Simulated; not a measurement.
# Ni2LiCeSn8, a composed functional: a self-consistent calculation at fixed positions

Program: an electronic-structure code (development build), plane waves with its own PAW datasets. The cell is a crystal's, with a point defect. It was generated, and needn't be a real material.

## Input

Lengths are in Å, energies in eV and positions fractional. Keys for the starting density, mixing and convergence are left out.

```yaml
crystal:
  lattice:
    - [0.017478, 6.69624, 0.022052]
    - [6.705496, 0.017478, 0.085553]
    - [3.287851, 3.337878, -5.692714]
  atoms:
    - { symbol: Ni, position: [0.249317, 0.262249, 0.488795] }
    - { symbol: Ni, position: [0.743453, 0.759011, 0.493576] }
    - { symbol: Li, position: [0.016158, 0.007497, 0.991574] }
    - { symbol: Ce, position: [0.46762, 0.488978, 0.021298] }
    - { symbol: Sn, position: [0.707344, 0.517204, 0.265422] }
    - { symbol: Sn, position: [0.542536, 0.034864, 0.252447] }
    - { symbol: Sn, position: [0.021767, 0.221941, 0.252124] }
    - { symbol: Sn, position: [0.217621, 0.710144, 0.239119] }
    - { symbol: Sn, position: [0.797144, 0.301299, 0.731234] }
    - { symbol: Sn, position: [0.985624, 0.797651, 0.721602] }
    - { symbol: Sn, position: [0.481042, 0.974351, 0.722851] }
    - { symbol: Sn, position: [0.296455, 0.493156, 0.723778] }
kpoints:
  mp_grid: { grid: [3, 3, 3], shift: [0.5, 0.5, 0.0] }
magnetization:
  spin_polarized: false
scf:
  occupations: { method: cold, width: 0.264 }
  lower_state_search: "off"
hamiltonian:
  pseudopotentials: { kind: paw }
  xc: { exchange: { rpbe: 0.56, b88: 0.44 }, correlation: pbe }
basis:
  ecutwfc: 420
```

## Result

- Free energy: -66791.5167 eV per cell, -5565.9597 eV per atom (its zero depends on the PAW datasets)
- Energy extrapolated to zero smearing: -66791.5138 eV per cell
- Valence electrons: 163
- k-points at the start of the run: 14
- Spin: not polarised

Electrons near each atom are the smooth valence density's integral over a sphere (radii in Å: Ni 1.38, Li 1.40, Ce 1.40, Sn 1.40). The spheres may overlap, only waves up to 11 Å⁻¹ are summed, and the values aren't ionic charges.

| Atom | Electrons |
|---|---|
| Ni 1 | 17.55 |
| Ni 2 | 17.50 |
| Li 3 | 2.75 |
| Ce 4 | 9.81 |
| Sn 5 | 12.26 |
| Sn 6 | 12.27 |
| Sn 7 | 12.31 |
| Sn 8 | 12.33 |
| Sn 9 | 12.23 |
| Sn 10 | 12.20 |
| Sn 11 | 12.27 |
| Sn 12 | 12.29 |

Long-wave Fourier components of the smooth valence density, as its integral over the cell times exp(-iG·r), in electrons:

| h k l | d, Å | Re | Im |
|---|---|---|---|
| 0 1 0 | 5.856 | -8.46 | -0.73 |
| 1 0 0 | 5.802 | -7.42 | -1.16 |
| 1 0 1 | 5.769 | -4.37 | -1.60 |
| 0 0 1 | 5.745 | -29.6 | -3.45 |
| 0 1 1 | 5.727 | -9.04 | 1.10 |
| 1 1 1 | 4.750 | 19.2 | 1.40 |
| 1 -1 0 | 4.726 | 13.5 | 5.48 |
| 1 1 0 | 3.702 | -16.7 | 2.83 |
| 1 -1 1 | 3.674 | -19.6 | -3.07 |
| 1 -1 -1 | 3.626 | -21.7 | 0.84 |
| 1 1 2 | 3.620 | -19.7 | -2.81 |
| 0 1 -1 | 3.363 | -0.19 | -1.90 |
| 0 2 1 | 3.352 | 7.11 | -2.24 |
| 2 0 1 | 3.348 | 6.34 | 4.42 |

This state isn't known to be the ground state.
